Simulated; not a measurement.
# ScAg, PBE: a self-consistent calculation at fixed positions

Program: an electronic-structure code (development build), plane waves with its own PAW datasets. The cell is a known structure type with other elements put in, then strained and with its atoms displaced. It was generated, and needn't be a real material.

## Input

Lengths are in Å, energies in eV and positions fractional. Keys for the starting density, mixing and convergence are left out.

```yaml
crystal:
  lattice:
    - [3.584869, -0.004497, -0.002543]
    - [-0.004497, 3.623107, -0.021941]
    - [-0.002543, -0.021941, 3.529671]
  atoms:
    - { symbol: Sc, position: [0.52469, 0.436253, 0.521347] }
    - { symbol: Ag, position: [0.009502, 0.999027, 0.009145] }
kpoints:
  mp_grid: { grid: [5, 5, 5], shift: [0.5, 0.5, 0.0] }
magnetization:
  spin_polarized: false
scf:
  occupations: { method: fermi_dirac }
  lower_state_search: "off"
hamiltonian:
  pseudopotentials: { kind: paw }
  xc: pbe
basis:
  ecutwfc: 420
```

## Result

- Free energy: -9726.7801 eV per cell, -4863.3901 eV per atom (its zero depends on the PAW datasets)
- Energy extrapolated to zero smearing: -9726.7461 eV per cell
- Valence electrons: 30
- k-points at the start of the run: 63
- Spin: not polarised

Electrons near each atom are the smooth valence density's integral over a sphere (radii in Å: Sc 1.40, Ag 1.40). The spheres may overlap, only waves up to 11 Å⁻¹ are summed, and the values aren't ionic charges.

| Atom | Electrons |
|---|---|
| Sc 1 | 9.32 |
| Ag 2 | 18.06 |

Long-wave Fourier components of the smooth valence density, as its integral over the cell times exp(-iG·r), in electrons:

| h k l | d, Å | Re | Im |
|---|---|---|---|
| 0 1 0 | 3.623 | 7.61 | -2.76 |
| 1 0 0 | 3.585 | 7.07 | 0.27 |
| 0 0 1 | 3.530 | 7.01 | 0.14 |
| 1 -1 0 | 2.551 | 15.5 | -3.55 |
| 1 1 0 | 2.545 | 16.1 | 0.71 |
| 0 1 -1 | 2.544 | 15.5 | 3.43 |
| 1 0 -1 | 2.517 | 16.2 | -0.14 |
| 1 0 1 | 2.513 | 15.8 | -2.78 |
| 0 1 1 | 2.513 | 15.9 | 0.84 |
| 1 -1 1 | 2.075 | 5.27 | 1.69 |
| 1 1 -1 | 2.074 | 4.66 | -1.57 |
| 1 -1 -1 | 2.060 | 4.68 | 1.69 |
| 1 1 1 | 2.055 | 4.27 | -1.43 |
| 0 2 0 | 1.811 | 9.63 | 2.60 |

This state isn't known to be the ground state.
